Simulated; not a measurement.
# KCrF6Cs2, r2SCAN: a self-consistent calculation at fixed positions

Program: an electronic-structure code (development build), plane waves with its own PAW datasets. The cell is a slab in vacuum. It was generated, and needn't be a real material.

## Input

Lengths are in Å, energies in eV and positions fractional. Keys for the starting density, mixing and convergence are left out.

```yaml
crystal:
  lattice:
    - [6.322274, 0.0, 0.0]
    - [3.225875, -5.652954, 0.0]
    - [0.0, 0.0, 21.24426986]
  atoms:
    - { symbol: K, position: [0.68868, 0.691464, 0.52434865] }
    - { symbol: Cr, position: [0.026646, 0.018776, 0.40010789], spin: 3.0 }
    - { symbol: F, position: [0.330143, 0.870848, 0.45032863] }
    - { symbol: F, position: [0.869526, 0.312081, 0.45231688] }
    - { symbol: F, position: [0.059439, 0.516281, 0.59989211] }
    - { symbol: F, position: [0.480126, 0.090723, 0.59368904] }
    - { symbol: F, position: [0.455505, 0.514837, 0.59012229] }
    - { symbol: F, position: [0.874645, 0.892441, 0.4503184] }
    - { symbol: Cs, position: [0.344536, 0.369741, 0.45759032] }
    - { symbol: Cs, position: [0.000466, 0.034944, 0.58522637] }
kpoints:
  mp_grid: { grid: [4, 3, 1], shift: [0.0, 0.5, 0.0] }
magnetization:
  spin_polarized: true
scf:
  occupations: { method: fermi_dirac }
hamiltonian:
  pseudopotentials: { kind: paw }
  xc: r2scan
efield:
  axis: 3
  dipole_correction: true
basis:
  ecutwfc: 500
```

## Result

- Free energy: -21159.3349 eV per cell, -2115.9335 eV per atom (its zero depends on the PAW datasets)
- Energy extrapolated to zero smearing: -21159.2531 eV per cell
- Valence electrons: 83
- k-points at the start of the run: 7
- Spin: collinear
- Total spin moment of the cell: about 3.0 μB

Electrons near each atom are the smooth valence density's integral over a sphere (radii in Å: K 1.40, Cr 1.40, F 0.96, Cs 1.40). The spheres may overlap, only waves up to 11 Å⁻¹ are summed, and the values aren't ionic charges. The spin moments are the program's own, from other spheres that don't overlap.

| Atom | Electrons | Spin moment, μB |
|---|---|---|
| K 1 | 7.86 | 0.00 |
| Cr 2 | 13.31 | 2.89 |
| F 3 | 6.71 | 0.02 |
| F 4 | 6.71 | 0.03 |
| F 5 | 6.52 | -0.43 |
| F 6 | 6.56 | -0.33 |
| F 7 | 6.54 | -0.38 |
| F 8 | 6.73 | 0.00 |
| Cs 9 | 6.67 | 0.00 |
| Cs 10 | 6.67 | 0.00 |

Long-wave Fourier components of the smooth valence density, as its integral over the cell times exp(-iG·r), in electrons:

| h k l | d, Å | Re | Im |
|---|---|---|---|
| 0 0 1 | 21.244 | -73.3 | 1.01 |
| 0 0 2 | 10.622 | 47.8 | -0.33 |
| 0 0 3 | 7.081 | -15.9 | -2.90 |
| 0 1 0 | 5.653 | 10.7 | 0.04 |
| 1 1 0 | 5.545 | 10.9 | -2.23 |
| 1 0 0 | 5.491 | 10.8 | -1.75 |
| 0 1 1 | 5.463 | -8.75 | -10.6 |
| 0 1 -1 | 5.463 | -8.68 | 8.96 |
| 1 1 1 | 5.365 | -13.6 | -6.51 |
| 1 1 -1 | 5.365 | -4.07 | 11.7 |
| 1 0 1 | 5.316 | -7.96 | -8.10 |
| 1 0 -1 | 5.316 | -9.07 | 9.09 |
| 0 0 4 | 5.311 | -11.7 | 8.26 |
| 0 1 2 | 4.990 | 3.98 | 18.8 |

This state isn't known to be the ground state.
